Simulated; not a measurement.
# MgDy, HSE06: a self-consistent calculation at fixed positions

Program: an electronic-structure code (development build), plane waves with its own PAW datasets. The cell matches entry 1524929 of the Crystallography Open Database, at 0.993 times its volume per atom.

## Input

Lengths are in Å, energies in eV and positions fractional. Keys for the starting density, mixing and convergence are left out.

```yaml
crystal:
  lattice:
    - [3.77738102, 0.0, 0.0]
    - [0.0, 3.77738102, 0.0]
    - [0.0, 0.0, 3.77738102]
  atoms:
    - { symbol: Mg, position: [0.5, 0.5, 0.5] }
    - { symbol: Dy, position: [0.0, 0.0, 0.0], spin: 5.0 }
kpoints:
  mp_grid: { grid: [3, 3, 3], shift: [0, 0, 0] }
magnetization:
  spin_polarized: true
scf:
  occupations: { method: fermi_dirac }
hamiltonian:
  pseudopotentials: { kind: paw }
  xc: hse06
basis:
  ecutwfc: 420
```

## Result

The hybrid ran on the mesh above. Its free energy and density were then corrected to a 5×5×5 mesh, by adding the change that a PBE run showed between the two meshes.

- Free energy: -12530.6899 eV per cell, -6265.3449 eV per atom (its zero depends on the PAW datasets)
- Valence electrons: 30
- Spin: collinear
- Total spin moment of the cell: about 5.7 μB

Electrons near each atom are the smooth valence density's integral over a sphere (radii in Å: Mg 1.40, Dy 1.40). The spheres may overlap, only waves up to 11 Å⁻¹ are summed, and the values aren't ionic charges. The spin moments are the program's own, from other spheres that don't overlap.

| Atom | Electrons | Spin moment, μB |
|---|---|---|
| Mg 1 | 8.99 | 0.07 |
| Dy 2 | 17.62 | 5.16 |

Long-wave Fourier components of the smooth valence density, as its integral over the cell times exp(-iG·r), in electrons:

| h k l | d, Å | Re | Im |
|---|---|---|---|
| 0 0 1 | 3.777 | 6.49 | 0.00 |
| 0 1 0 | 3.777 | 6.49 | 0.00 |
| 1 0 0 | 3.777 | 6.49 | 0.00 |
| 0 1 1 | 2.671 | 18.1 | 0.00 |
| 0 1 -1 | 2.671 | 18.1 | 0.00 |
| 1 0 1 | 2.671 | 18.1 | 0.00 |
| 1 0 -1 | 2.671 | 18.1 | 0.00 |
| 1 1 0 | 2.671 | 18.1 | 0.00 |
| 1 -1 0 | 2.671 | 18.1 | 0.00 |
| 1 1 1 | 2.181 | 3.54 | 0.00 |
| 1 1 -1 | 2.181 | 3.49 | 0.00 |
| 1 -1 1 | 2.181 | 3.49 | 0.00 |
| 1 -1 -1 | 2.181 | 3.49 | 0.00 |
| 0 0 2 | 1.889 | 13.6 | 0.00 |

This state isn't known to be the ground state. A hybrid can settle in a wrong state on a partly filled d or f shell, so these values are doubtful.
